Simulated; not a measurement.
# Cs2AgAuCl6, Hartree-Fock: a self-consistent calculation at fixed positions

Program: an electronic-structure code (development build), plane waves with its own PAW datasets. The cell matches entry 1010145 of the Crystallography Open Database, at 1.015 times its volume per atom.

## Input

Lengths are in Å, energies in eV and positions fractional. Keys for the starting density, mixing and convergence are left out.

```yaml
crystal:
  lattice:
    - [0.0, 5.251738, 5.251738]
    - [5.251738, 0.0, 5.251738]
    - [5.251738, 5.251738, 0.0]
  atoms:
    - { symbol: Cs, position: [0.25, 0.25, 0.25] }
    - { symbol: Cs, position: [0.75, 0.75, 0.75] }
    - { symbol: Ag, position: [0.5, 0.5, 0.5] }
    - { symbol: Au, position: [0.0, 0.0, 0.0] }
    - { symbol: Cl, position: [0.76, 0.24, 0.24] }
    - { symbol: Cl, position: [0.24, 0.76, 0.24] }
    - { symbol: Cl, position: [0.24, 0.76, 0.76] }
    - { symbol: Cl, position: [0.76, 0.24, 0.76] }
    - { symbol: Cl, position: [0.24, 0.24, 0.76] }
    - { symbol: Cl, position: [0.76, 0.76, 0.24] }
kpoints:
  mp_grid: { grid: [2, 2, 2], shift: [0, 0, 0] }
magnetization:
  spin_polarized: false
scf:
  occupations: { method: fermi_dirac }
hamiltonian:
  pseudopotentials: { kind: paw }
  xc: hf
basis:
  ecutwfc: 420
```

## Result

The hybrid ran on the mesh above. Its free energy and density were then corrected to a 3×3×3 mesh, by adding the change that a PBE run showed between the two meshes.

- Free energy: -38160.5856 eV per cell, -3816.0586 eV per atom (its zero depends on the PAW datasets)
- Valence electrons: 98
- k-points at the start of the run: 3
- Spin: not polarised

Electrons near each atom are the smooth valence density's integral over a sphere (radii in Å: Cs 1.40, Ag 1.40, Au 1.40, Cl 1.28). The spheres may overlap, only waves up to 11 Å⁻¹ are summed, and the values aren't ionic charges.

| Atom | Electrons |
|---|---|
| Cs 1 | 6.66 |
| Cs 2 | 6.66 |
| Ag 3 | 17.86 |
| Au 4 | 17.66 |
| Cl 5 | 6.22 |
| Cl 6 | 6.22 |
| Cl 7 | 6.22 |
| Cl 8 | 6.22 |
| Cl 9 | 6.22 |
| Cl 10 | 6.22 |

Long-wave Fourier components of the smooth valence density, as the integral over the cell of the density times exp(-iG·r), in electrons:

| h k l | d, Å | Re | Im |
|---|---|---|---|
| 0 0 1 | 6.064 | 1.86 | 0.00 |
| 0 1 0 | 6.064 | 1.86 | 0.00 |
| 1 0 0 | 6.064 | 1.86 | 0.00 |
| 1 1 1 | 6.064 | 1.86 | 0.00 |
| 0 1 1 | 5.252 | 31.5 | 0.00 |
| 1 0 1 | 5.252 | 31.5 | 0.00 |
| 1 1 0 | 5.252 | 31.5 | 0.00 |
| 0 1 -1 | 3.713 | 27.4 | 0.00 |
| 1 0 -1 | 3.713 | 27.4 | 0.00 |
| 1 1 2 | 3.713 | 27.4 | 0.00 |
| 1 2 1 | 3.713 | 27.4 | 0.00 |
| 1 -1 0 | 3.713 | 27.4 | 0.00 |
| 2 1 1 | 3.713 | 27.4 | 0.00 |
| 0 1 2 | 3.167 | -1.48 | 0.00 |

This state isn't known to be the ground state.
